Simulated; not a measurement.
# CsTeAg5S2, r2SCAN: a self-consistent calculation at fixed positions

Program: an electronic-structure code (development build), plane waves with its own PAW datasets. The cell is a crystal's, with a point defect. It was generated, and needn't be a real material.

## Input

Lengths are in Å, energies in eV and positions fractional. Keys for the starting density, mixing and convergence are left out.

```yaml
crystal:
  lattice:
    - [4.369805, 0.035522, 0.051894]
    - [0.035522, 4.375187, 0.009201]
    - [0.135988, 0.024111, 11.359266]
  atoms:
    - { symbol: Cs, position: [0.52388, 0.464536, 0.506797] }
    - { symbol: Te, position: [0.503969, 0.495026, 0.998287] }
    - { symbol: Ag, position: [0.026285, 0.95812, 0.978278] }
    - { symbol: Ag, position: [0.961515, 0.461029, 0.205023] }
    - { symbol: Ag, position: [0.481632, 0.044808, 0.191005] }
    - { symbol: S, position: [0.985354, 0.512467, 0.798492] }
    - { symbol: Ag, position: [0.462417, 0.009409, 0.807885] }
    - { symbol: Ag, position: [0.998778, 0.988808, 0.304445] }
    - { symbol: S, position: [0.020369, 0.067023, 0.669597] }
kpoints:
  mp_grid: { grid: [4, 4, 2], shift: [0.5, 0.0, 0.0] }
magnetization:
  spin_polarized: false
scf:
  occupations: { method: gaussian, width: 0.0774 }
  lower_state_search: "off"
hamiltonian:
  pseudopotentials: { kind: paw }
  xc: r2scan
basis:
  ecutwfc: 500
```

## Result

- Free energy: -52510.1592 eV per cell, -5834.4621 eV per atom (its zero depends on the PAW datasets)
- Energy extrapolated to zero smearing: -52510.1570 eV per cell
- Valence electrons: 132
- k-points at the start of the run: 16
- Spin: not polarised

Electrons near each atom are the smooth valence density's integral over a sphere (radii in Å: Cs 1.40, Te 1.40, Ag 1.40, S 1.32). The spheres may overlap, only waves up to 11 Å⁻¹ are summed, and the values aren't ionic charges.

| Atom | Electrons |
|---|---|
| Cs 1 | 6.69 |
| Te 2 | 14.04 |
| Ag 3 | 17.96 |
| Ag 4 | 18.18 |
| Ag 5 | 18.13 |
| S 6 | 5.11 |
| Ag 7 | 17.97 |
| Ag 8 | 18.34 |
| S 9 | 5.20 |

Long-wave Fourier components of the smooth valence density, as the integral over the cell of the density times exp(-iG·r), in electrons:

| h k l | d, Å | Re | Im |
|---|---|---|---|
| 0 0 1 | 11.357 | 36.4 | -21.5 |
| 0 0 2 | 5.678 | -22.7 | 4.33 |
| 0 1 0 | 4.375 | 28.2 | -6.79 |
| 1 0 0 | 4.368 | 6.27 | -3.23 |
| 1 0 1 | 4.110 | 1.07 | -22.8 |
| 0 1 1 | 4.088 | 0.95 | 3.79 |
| 0 1 -1 | 4.077 | 10.9 | 0.75 |
| 1 0 -1 | 4.045 | -10.2 | 15.8 |
| 0 0 3 | 3.786 | -3.30 | 21.3 |
| 1 0 2 | 3.503 | -4.44 | 4.09 |
| 0 1 2 | 3.472 | -26.6 | 23.7 |
| 0 1 -2 | 3.459 | -13.0 | -7.17 |
| 1 0 -2 | 3.423 | -10.1 | -5.42 |
| 1 1 0 | 3.116 | 1.31 | -5.21 |

This state isn't known to be the ground state.
